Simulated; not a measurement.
# Rb2O6N2, r2SCAN: a self-consistent calculation at fixed positions

Program: an electronic-structure code (development build), plane waves with its own PAW datasets. The cell matches entry 2106532 of the Crystallography Open Database, at 1.017 times its volume per atom.

## Input

Lengths are in Å, energies in eV and positions fractional. Keys for the starting density, mixing and convergence are left out.

```yaml
crystal:
  lattice:
    - [5.698582, 0.0, 0.0]
    - [0.0, 5.209873, 0.0]
    - [0.0, 0.0, 4.824739]
  atoms:
    - { symbol: Rb, position: [0.0, 0.5, 0.6] }
    - { symbol: Rb, position: [0.5, 0.0, 0.4] }
    - { symbol: O, position: [0.0, 0.0, 0.26] }
    - { symbol: O, position: [0.5, 0.5, 0.74] }
    - { symbol: O, position: [0.19, 0.0, 0.87] }
    - { symbol: O, position: [0.81, 0.0, 0.87] }
    - { symbol: O, position: [0.69, 0.5, 0.13] }
    - { symbol: O, position: [0.31, 0.5, 0.13] }
    - { symbol: "N", position: [0.0, 0.0, 0.0] }
    - { symbol: "N", position: [0.5, 0.5, 0.0] }
kpoints:
  mp_grid: { grid: [3, 4, 4], shift: [0.5, 0.5, 0.0] }
magnetization:
  spin_polarized: false
scf:
  occupations: { method: fermi_dirac }
  lower_state_search: "off"
hamiltonian:
  pseudopotentials: { kind: paw }
  xc: r2scan
basis:
  ecutwfc: 500
```

## Result

- Free energy: -10732.0165 eV per cell, -1073.2017 eV per atom (its zero depends on the PAW datasets)
- Energy extrapolated to zero smearing: -10732.0165 eV per cell
- Valence electrons: 64
- k-points at the start of the run: 12
- Spin: not polarised

Electrons near each atom are the smooth valence density's integral over a sphere (radii in Å: Rb 1.40, O 0.95, N 1.02). The spheres may overlap, only waves up to 11 Å⁻¹ are summed, and the values aren't ionic charges.

| Atom | Electrons |
|---|---|
| Rb 1 | 7.47 |
| Rb 2 | 7.47 |
| O 3 | 6.00 |
| O 4 | 6.00 |
| O 5 | 6.01 |
| O 6 | 6.01 |
| O 7 | 6.01 |
| O 8 | 6.01 |
| N 9 | 6.75 |
| N 10 | 6.75 |

Long-wave Fourier components of the smooth valence density, as the integral over the cell of the density times exp(-iG·r), in electrons:

| h k l | d, Å | Re | Im |
|---|---|---|---|
| 0 0 1 | 4.825 | 11.5 | 0.00 |
| 1 1 0 | 3.845 | 13.6 | 0.00 |
| 1 -1 0 | 3.845 | 13.6 | 0.00 |
| 1 0 1 | 3.682 | 0.00 | 1.59 |
| 1 0 -1 | 3.682 | 0.00 | -1.59 |
| 0 1 1 | 3.540 | 0.00 | -1.49 |
| 0 1 -1 | 3.540 | 0.00 | 1.49 |
| 1 1 1 | 3.007 | 16.3 | 0.00 |
| 1 1 -1 | 3.007 | 16.3 | 0.00 |
| 1 -1 1 | 3.007 | 16.3 | 0.00 |
| 1 -1 -1 | 3.007 | 16.3 | 0.00 |
| 2 0 0 | 2.849 | 9.04 | 0.00 |
| 0 2 0 | 2.605 | 36.0 | 0.00 |
| 2 0 1 | 2.453 | -8.39 | 0.00 |

This state isn't known to be the ground state.
